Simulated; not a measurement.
# Cd2NdIO3, PBE: a self-consistent calculation at fixed positions

Program: an electronic-structure code (development build), plane waves with its own PAW datasets. The cell is a crystal's, with a point defect. It was generated, and needn't be a real material.

## Input

Lengths are in Å, energies in eV and positions fractional. Keys for the starting density, mixing and convergence are left out.

```yaml
crystal:
  lattice:
    - [3.889851, 0.110654, -0.023719]
    - [0.110654, 4.021463, -0.042353]
    - [-0.057573, -0.102801, 9.31809]
  atoms:
    - { symbol: Cd, position: [0.488187, 0.519264, 0.722019] }
    - { symbol: Cd, position: [0.510168, 0.47738, 0.27052] }
    - { symbol: Nd, position: [0.007676, 0.961507, 0.006923] }
    - { symbol: I, position: [0.02465, 0.020101, 0.4997] }
    - { symbol: O, position: [0.504742, 0.030287, 0.864284] }
    - { symbol: O, position: [0.991293, 0.509358, 0.843169] }
    - { symbol: O, position: [0.484232, 0.009066, 0.147839] }
kpoints:
  mp_grid: { grid: [5, 5, 2], shift: [0.0, 0.0, 0.5] }
magnetization:
  spin_polarized: false
scf:
  occupations: { method: fermi_dirac }
  lower_state_search: "off"
hamiltonian:
  pseudopotentials: { kind: paw }
  xc: pbe
basis:
  ecutwfc: 420
```

## Result

- Free energy: -33055.6513 eV per cell, -4722.2359 eV per atom (its zero depends on the PAW datasets)
- Energy extrapolated to zero smearing: -33055.3882 eV per cell
- Valence electrons: 89
- k-points at the start of the run: 25
- Spin: not polarised

Electrons near each atom are the smooth valence density's integral over a sphere (radii in Å: Cd 1.40, Nd 1.40, I 1.40, O 0.95). The spheres may overlap, only waves up to 11 Å⁻¹ are summed, and the values aren't ionic charges.

| Atom | Electrons |
|---|---|
| Cd 1 | 18.57 |
| Cd 2 | 18.56 |
| Nd 3 | 11.53 |
| I 4 | 15.06 |
| O 5 | 5.55 |
| O 6 | 5.56 |
| O 7 | 5.59 |

Long-wave Fourier components of the smooth valence density, as its integral over the cell times exp(-iG·r), in electrons:

| h k l | d, Å | Re | Im |
|---|---|---|---|
| 0 0 1 | 9.316 | 1.55 | 4.00 |
| 0 0 2 | 4.658 | -12.9 | 3.07 |
| 0 1 0 | 4.016 | -5.00 | -0.77 |
| 1 0 0 | 3.885 | -15.4 | -2.53 |
| 0 1 -1 | 3.716 | 7.84 | 7.63 |
| 0 1 1 | 3.660 | 0.63 | -2.07 |
| 1 0 -1 | 3.600 | -3.85 | -2.68 |
| 1 0 1 | 3.571 | -1.31 | 5.56 |
| 0 0 3 | 3.105 | -4.25 | 1.72 |
| 0 1 -2 | 3.074 | 40.9 | 4.15 |
| 0 1 2 | 3.010 | 43.3 | -2.73 |
| 1 0 -2 | 3.000 | 43.5 | -6.46 |
| 1 0 2 | 2.967 | 40.4 | 2.93 |
| 1 1 0 | 2.873 | 28.4 | -0.30 |

This state isn't known to be the ground state.
